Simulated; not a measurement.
# O6NiMoSr2, r2SCAN +U: a self-consistent calculation at fixed positions

Program: an electronic-structure code (development build), plane waves with its own PAW datasets. The cell is strained, with displaced atoms. It was generated, and needn't be a real material.

## Input

Lengths are in Å, energies in eV and positions fractional. Keys for the starting density, mixing and convergence are left out.

```yaml
crystal:
  lattice:
    - [-0.07169, 5.474614, 0.129908]
    - [5.559493, -0.07169, 0.146386]
    - [2.639765, 2.609047, -3.92477]
  atoms:
    - { symbol: O, position: [0.253212, 0.228643, 0.531265] }
    - { symbol: O, position: [0.758714, 0.770792, 0.473486] }
    - { symbol: Ni, position: [0.469465, 0.514613, 0.022618], spin: 2.0 }
    - { symbol: Mo, position: [0.928069, 0.027387, 0.999119], spin: -2.0 }
    - { symbol: Sr, position: [0.800657, 0.276644, 0.457947] }
    - { symbol: Sr, position: [0.2191, 0.754034, 0.514635] }
    - { symbol: O, position: [0.276365, 0.263024, 0.000846] }
    - { symbol: O, position: [0.281702, 0.830367, 0.988088] }
    - { symbol: O, position: [0.743042, 0.742904, 0.955605] }
    - { symbol: O, position: [0.670401, 0.224296, 0.024845] }
kpoints:
  mp_grid: { grid: [4, 4, 5], shift: [0.5, 0.5, 0.5] }
magnetization:
  spin_polarized: true
scf:
  occupations: { method: fermi_dirac }
hamiltonian:
  pseudopotentials: { kind: paw }
  xc: r2scan
  hubbard:
    projectors: all-electron-ortho-atomic
    sites:
      - { species: Mo, l: d, u_eff: 2.57 }
      - { species: Ni, l: d, u_eff: 6.37 }
      - { species: O, l: p, u_eff: 4.0 }
    v: [{ species: [Mo, O], l: [d, p], v: 0.43, r_cut: 2.163 }]
basis:
  ecutwfc: 500
```

## Result

- Free energy: -21326.9260 eV per cell, -2132.6926 eV per atom (its zero depends on the PAW datasets)
- Energy extrapolated to zero smearing: -21326.8951 eV per cell
- Valence electrons: 88
- k-points at the start of the run: 40
- Spin: collinear
- Total spin moment of the cell: about 2.0 μB

Electrons near each atom are the smooth valence density's integral over a sphere (radii in Å: O 0.95, Ni 1.38, Mo 1.40, Sr 1.40). The spheres may overlap, only waves up to 11 Å⁻¹ are summed, and the values aren't ionic charges. The spin moments are the program's own, from other spheres that don't overlap.

| Atom | Electrons | Spin moment, μB |
|---|---|---|
| O 1 | 5.75 | -0.02 |
| O 2 | 5.75 | 0.00 |
| Ni 3 | 18.53 | 1.57 |
| Mo 4 | 13.12 | 0.43 |
| Sr 5 | 8.02 | 0.01 |
| Sr 6 | 8.04 | 0.00 |
| O 7 | 5.72 | -0.21 |
| O 8 | 5.66 | -0.33 |
| O 9 | 5.87 | -0.01 |
| O 10 | 5.85 | -0.01 |

Long-wave Fourier components of the smooth valence density, as its integral over the cell times exp(-iG·r), in electrons:

| h k l | d, Å | Re | Im |
|---|---|---|---|
| 0 1 0 | 4.699 | -2.01 | -0.74 |
| 1 0 0 | 4.638 | -7.24 | 0.62 |
| 0 1 1 | 4.473 | -5.86 | 1.23 |
| 1 0 1 | 4.438 | -10.8 | 2.93 |
| 0 0 1 | 4.055 | 22.5 | -1.96 |
| 1 -1 0 | 3.951 | 20.9 | 5.09 |
| 1 1 1 | 3.843 | 20.8 | 1.15 |
| 1 1 0 | 2.892 | 17.5 | 2.88 |
| 1 -1 1 | 2.835 | 18.9 | 5.90 |
| 1 -1 -1 | 2.825 | 17.3 | 4.71 |
| 0 2 1 | 2.776 | 20.5 | -5.46 |
| 2 0 1 | 2.734 | 17.7 | 5.48 |
| 1 1 2 | 2.697 | 18.7 | -2.05 |
| 0 1 -1 | 2.483 | -3.03 | -2.57 |

This state isn't known to be the ground state.
